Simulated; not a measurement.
# Rh3EuB, PBE: a self-consistent calculation at fixed positions

Program: an electronic-structure code (development build), plane waves with its own PAW datasets. The cell matches entry 1511116 of the Crystallography Open Database, at 0.980 times its volume per atom.

## Input

Lengths are in Å, energies in eV and positions fractional. Keys for the starting density, mixing and convergence are left out.

```yaml
crystal:
  lattice:
    - [4.16047832, 0.0, 0.0]
    - [0.0, 4.16047832, 0.0]
    - [0.0, 0.0, 4.16047832]
  atoms:
    - { symbol: Rh, position: [0.0, 0.5, 0.5], spin: 1.0 }
    - { symbol: Rh, position: [0.5, 0.0, 0.5], spin: 1.0 }
    - { symbol: Rh, position: [0.5, 0.5, 0.0], spin: 1.0 }
    - { symbol: Eu, position: [0.0, 0.0, 0.0], spin: 7.0 }
    - { symbol: B, position: [0.5, 0.5, 0.5] }
kpoints:
  mp_grid: { grid: [4, 4, 4], shift: [0.0, 0.0, 0.0] }
magnetization:
  spin_polarized: true
scf:
  occupations: { method: fermi_dirac, width: 0.0303 }
hamiltonian:
  pseudopotentials: { kind: paw }
  xc: pbe
basis:
  ecutwfc: 420
```

## Result

- Free energy: -28133.5224 eV per cell, -5626.7045 eV per atom (its zero depends on the PAW datasets)
- Energy extrapolated to zero smearing: -28133.5091 eV per cell
- Valence electrons: 71
- k-points at the start of the run: 10
- Spin: collinear
- Total spin moment of the cell: about 6.0 μB

Electrons near each atom are the smooth valence density's integral over a sphere (radii in Å: Rh 1.40, Eu 1.40, B 1.15). The spheres may overlap, only waves up to 11 Å⁻¹ are summed, and the values aren't ionic charges. The spin moments are the program's own, from other spheres that don't overlap.

| Atom | Electrons | Spin moment, μB |
|---|---|---|
| Rh 1 | 16.51 | -0.16 |
| Rh 2 | 16.51 | -0.16 |
| Rh 3 | 16.51 | -0.16 |
| Eu 4 | 14.98 | 6.36 |
| B 5 | 3.51 | 0.00 |

Long-wave Fourier components of the smooth valence density, as its integral over the cell times exp(-iG·r), in electrons:

| h k l | d, Å | Re | Im |
|---|---|---|---|
| 0 0 1 | 4.160 | -2.92 | 0.00 |
| 0 1 0 | 4.160 | -2.92 | 0.00 |
| 1 0 0 | 4.160 | -2.92 | 0.00 |
| 0 1 1 | 2.942 | 0.24 | 0.00 |
| 0 1 -1 | 2.942 | 0.24 | 0.00 |
| 1 0 1 | 2.942 | 0.24 | 0.00 |
| 1 0 -1 | 2.942 | 0.24 | 0.00 |
| 1 1 0 | 2.942 | 0.24 | 0.00 |
| 1 -1 0 | 2.942 | 0.24 | 0.00 |
| 1 1 1 | 2.402 | 32.3 | 0.00 |
| 1 1 -1 | 2.402 | 32.3 | 0.00 |
| 1 -1 1 | 2.402 | 32.3 | 0.00 |
| 1 -1 -1 | 2.402 | 32.3 | 0.00 |
| 0 0 2 | 2.080 | 28.0 | 0.00 |

This state isn't known to be the ground state.
